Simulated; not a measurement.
# Cr3S4Se, PBE +U: a self-consistent calculation at fixed positions

Program: an electronic-structure code (development build), plane waves with its own PAW datasets. The cell is a crystal's, with a point defect. It was generated, and needn't be a real material.

## Input

Lengths are in Å, energies in eV and positions fractional. Keys for the starting density, mixing and convergence are left out.

```yaml
crystal:
  lattice:
    - [-0.012974, 3.745227, 0.014182]
    - [6.11476, -0.02155, 0.016659]
    - [-2.921918, 1.859522, -6.133696]
  atoms:
    - { symbol: Cr, position: [0.021562, 0.013852, 0.011556], spin: 3.0 }
    - { symbol: Cr, position: [0.29827, 0.687621, 0.453217], spin: 3.0 }
    - { symbol: Cr, position: [0.731024, 0.226365, 0.50211], spin: 3.0 }
    - { symbol: S, position: [0.38421, 0.007854, 0.268455] }
    - { symbol: S, position: [0.621203, 0.979999, 0.730648] }
    - { symbol: S, position: [0.882244, 0.465817, 0.22723] }
    - { symbol: S, position: [0.132451, 0.579968, 0.772887] }
    - { symbol: Se, position: [0.549556, 0.401586, 0.931039] }
kpoints:
  mp_grid: { grid: [5, 3, 3], shift: [0.0, 0.0, 0.0] }
magnetization:
  spin_polarized: true
  magnetic_field: -390.52
scf:
  occupations: { method: fermi_dirac }
hamiltonian:
  pseudopotentials: { kind: paw }
  xc: pbe
  hubbard:
    projectors: all-electron-ortho-atomic
    sites: [{ species: Cr, l: d, u: 6.17, j: 0.92 }]
basis:
  ecutwfc: 420
```

## Result

- Free energy: -19204.4114 eV per cell, -2400.5514 eV per atom (its zero depends on the PAW datasets)
- Energy extrapolated to zero smearing: -19204.3542 eV per cell
- Valence electrons: 82
- k-points at the start of the run: 23
- Spin: collinear
- Total spin moment of the cell: about -12.4 μB

Electrons near each atom are the smooth valence density's integral over a sphere (radii in Å: Cr 1.40, S 1.32, Se 1.40). The spheres may overlap, only waves up to 11 Å⁻¹ are summed, and the values aren't ionic charges. The spin moments are the program's own, from other spheres that don't overlap.

| Atom | Electrons | Spin moment, μB |
|---|---|---|
| Cr 1 | 13.14 | -3.60 |
| Cr 2 | 13.15 | -3.65 |
| Cr 3 | 13.16 | -3.64 |
| S 4 | 5.42 | 0.22 |
| S 5 | 5.39 | 0.08 |
| S 6 | 5.43 | 0.18 |
| S 7 | 5.32 | 0.09 |
| Se 8 | 14.97 | -0.02 |

Long-wave Fourier components of the smooth valence density, as its integral over the cell times exp(-iG·r), in electrons:

| h k l | d, Å | Re | Im |
|---|---|---|---|
| 0 0 1 | 6.133 | 1.21 | 1.52 |
| 0 1 0 | 5.516 | -1.43 | -8.29 |
| 0 1 -1 | 5.428 | -0.63 | -3.02 |
| 1 0 0 | 3.590 | -5.66 | 2.45 |
| 1 0 1 | 3.574 | 0.97 | -3.66 |
| 0 1 1 | 3.431 | 4.97 | -9.07 |
| 0 1 -2 | 3.367 | 2.58 | 2.28 |
| 1 -1 1 | 3.203 | 31.4 | -10.8 |
| 1 1 0 | 3.184 | 32.4 | 5.00 |
| 0 0 2 | 3.066 | 23.4 | 12.0 |
| 0 2 -1 | 3.057 | 32.0 | 15.2 |
| 1 -1 0 | 2.860 | -8.41 | -3.00 |
| 1 1 1 | 2.830 | -7.75 | -0.46 |
| 1 1 -1 | 2.821 | 8.76 | -4.10 |

This state isn't known to be the ground state.
